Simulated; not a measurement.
# V2Se8Cu2, r2SCAN +U: a self-consistent calculation at fixed positions

Program: an electronic-structure code (development build), plane waves with its own PAW datasets. The cell is a known structure type with other elements put in, at an estimated volume. It was generated, and needn't be a real material.

## Input

Lengths are in Å, energies in eV and positions fractional. Keys for the starting density, mixing and convergence are left out.

```yaml
crystal:
  lattice:
    - [4.281749, 0.0, 0.0]
    - [0.0, 7.38448, 0.0]
    - [-0.466491, 0.0, 8.017451]
  atoms:
    - { symbol: V, position: [0.5, 0.0, 0.0] }
    - { symbol: V, position: [0.5, 0.5, 0.0] }
    - { symbol: Se, position: [0.0742, 0.25, 0.6384] }
    - { symbol: Se, position: [0.9258, 0.75, 0.3616] }
    - { symbol: Se, position: [0.4162, 0.0013, 0.6951] }
    - { symbol: Se, position: [0.5838, 0.5013, 0.3049] }
    - { symbol: Se, position: [0.5838, 0.9987, 0.3049] }
    - { symbol: Se, position: [0.4162, 0.4987, 0.6951] }
    - { symbol: Cu, position: [0.9752, 0.25, 0.3423] }
    - { symbol: Cu, position: [0.0248, 0.75, 0.6577] }
    - { symbol: Se, position: [0.1445, 0.25, 0.0623] }
    - { symbol: Se, position: [0.8555, 0.75, 0.9377] }
kpoints:
  mp_grid: { grid: [4, 3, 3], shift: [0.5, 0.0, 0.0] }
magnetization:
  spin_polarized: false
scf:
  occupations: { method: fermi_dirac }
  lower_state_search: "off"
hamiltonian:
  pseudopotentials: { kind: paw }
  xc: r2scan
  hubbard:
    projectors: all-electron-ortho-atomic
    sites:
      - { species: Cu, l: d, u_eff: 2.63 }
      - { species: V, l: d, u_eff: 3.97 }
total_charge: 2
basis:
  ecutwfc: 500
```

## Result

- Free energy: -62934.3048 eV per cell, -5244.5254 eV per atom (its zero depends on the PAW datasets)
- Energy extrapolated to zero smearing: -62934.1979 eV per cell
- Valence electrons: 190
- k-points at the start of the run: 12
- Spin: not polarised

Electrons near each atom are the smooth valence density's integral over a sphere (radii in Å: V 1.40, Se 1.40, Cu 1.40). The spheres may overlap, only waves up to 11 Å⁻¹ are summed, and the values aren't ionic charges.

| Atom | Electrons |
|---|---|
| V 1 | 11.86 |
| V 2 | 11.86 |
| Se 3 | 14.90 |
| Se 4 | 14.90 |
| Se 5 | 15.01 |
| Se 6 | 15.01 |
| Se 7 | 15.01 |
| Se 8 | 15.01 |
| Cu 9 | 18.48 |
| Cu 10 | 18.48 |
| Se 11 | 15.09 |
| Se 12 | 15.09 |

Eigenvalues of the Hubbard occupation matrices (for one spin):

- V 1 3d: 0.06 0.08 0.11 0.53 0.90
- V 2 3d: 0.06 0.08 0.11 0.53 0.90
- Cu 9 3d: 0.93 0.98 0.98 0.99 0.99
- Cu 10 3d: 0.93 0.98 0.98 0.99 0.99

Long-wave Fourier components of the smooth valence density, as its integral over the cell times exp(-iG·r), in electrons:

| h k l | d, Å | Re | Im |
|---|---|---|---|
| 0 0 1 | 8.018 | -7.88 | 0.00 |
| 0 1 1 | 5.432 | -17.9 | 0.00 |
| 0 1 -1 | 5.432 | 17.9 | 0.00 |
| 1 0 0 | 4.274 | 6.63 | 0.00 |
| 0 0 2 | 4.009 | -18.7 | 0.00 |
| 1 0 -1 | 3.866 | -50.6 | 0.00 |
| 1 1 0 | 3.699 | -25.3 | 0.00 |
| 1 -1 0 | 3.699 | 25.3 | 0.00 |
| 0 2 0 | 3.692 | -13.1 | 0.00 |
| 1 0 1 | 3.684 | 6.40 | 0.00 |
| 0 1 2 | 3.523 | -11.7 | 0.00 |
| 0 1 -2 | 3.523 | 11.7 | 0.00 |
| 1 1 -1 | 3.425 | 2.38 | 0.00 |
| 1 -1 -1 | 3.425 | -2.38 | 0.00 |

A later search on this cell and these settings reached a state 8.6 meV per atom lower, so the state above isn't the ground state.
